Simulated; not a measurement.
# O6H6Y2, LDA: a self-consistent calculation at fixed positions

Program: an electronic-structure code (development build), plane waves with its own PAW datasets. The cell matches entry 4031388 of the Crystallography Open Database, at 1.028 times its volume per atom.

## Input

Lengths are in Å, energies in eV and positions fractional. Keys for the starting density, mixing and convergence are left out.

```yaml
crystal:
  lattice:
    - [6.31877964, 0.0, 0.0]
    - [-3.15938982, 5.47222868, 0.0]
    - [0.0, 0.0, 3.5767058]
  atoms:
    - { symbol: O, position: [0.3958, 0.3116, 0.25] }
    - { symbol: O, position: [0.0842, 0.3958, 0.75] }
    - { symbol: O, position: [0.6884, 0.0842, 0.25] }
    - { symbol: O, position: [0.6042, 0.6884, 0.75] }
    - { symbol: O, position: [0.9158, 0.6042, 0.25] }
    - { symbol: O, position: [0.3116, 0.9158, 0.75] }
    - { symbol: H, position: [0.28, 0.17, 0.25] }
    - { symbol: H, position: [0.11, 0.28, 0.75] }
    - { symbol: H, position: [0.83, 0.11, 0.25] }
    - { symbol: H, position: [0.72, 0.83, 0.75] }
    - { symbol: H, position: [0.89, 0.72, 0.25] }
    - { symbol: H, position: [0.17, 0.89, 0.75] }
    - { symbol: "Y", position: [0.33333, 0.66667, 0.25] }
    - { symbol: "Y", position: [0.66666, 0.33333, 0.75] }
kpoints:
  mp_grid: { grid: [4, 4, 5], shift: [0.0, 0.0, 0.0] }
magnetization:
  spin_polarized: false
scf:
  occupations: { method: fermi_dirac }
  lower_state_search: "off"
hamiltonian:
  pseudopotentials: { kind: paw }
  xc: lda
basis:
  ecutwfc: 420
```

## Result

- Free energy: -10924.8453 eV per cell, -780.3461 eV per atom (its zero depends on the PAW datasets)
- Energy extrapolated to zero smearing: -10924.8453 eV per cell
- Valence electrons: 64
- k-points at the start of the run: 12
- Spin: not polarised

Electrons near each atom are the smooth valence density's integral over a sphere (radii in Å: O 0.95, H 0.66, Y 1.40). The spheres may overlap, only waves up to 11 Å⁻¹ are summed, and the values aren't ionic charges.

| Atom | Electrons |
|---|---|
| O 1 | 5.98 |
| O 2 | 5.98 |
| O 3 | 5.98 |
| O 4 | 5.98 |
| O 5 | 5.98 |
| O 6 | 5.98 |
| H 7 | 1.52 |
| H 8 | 1.52 |
| H 9 | 1.52 |
| H 10 | 1.52 |
| H 11 | 1.52 |
| H 12 | 1.52 |
| Y 13 | 8.82 |
| Y 14 | 8.82 |

Long-wave Fourier components of the smooth valence density, as its integral over the cell times exp(-iG·r), in electrons:

| h k l | d, Å | Re | Im |
|---|---|---|---|
| 1 0 0 | 5.472 | -10.3 | 0.00 |
| 1 -1 0 | 5.472 | -10.3 | 0.00 |
| 0 1 0 | 5.472 | -10.3 | 0.00 |
| 2 -1 0 | 3.159 | -0.39 | 0.00 |
| 1 1 0 | 3.159 | -0.39 | 0.00 |
| 1 -2 0 | 3.159 | -0.39 | 0.00 |
| 0 1 1 | 2.994 | 1.01 | 0.00 |
| 0 1 -1 | 2.994 | -1.01 | 0.00 |
| 1 0 1 | 2.994 | -1.01 | 0.00 |
| 1 0 -1 | 2.994 | 1.01 | 0.00 |
| 1 -1 1 | 2.994 | 1.01 | 0.00 |
| 1 -1 -1 | 2.994 | -1.01 | 0.00 |
| 2 0 0 | 2.736 | -5.83 | 0.00 |
| 2 -2 0 | 2.736 | -5.83 | 0.00 |

This state isn't known to be the ground state.
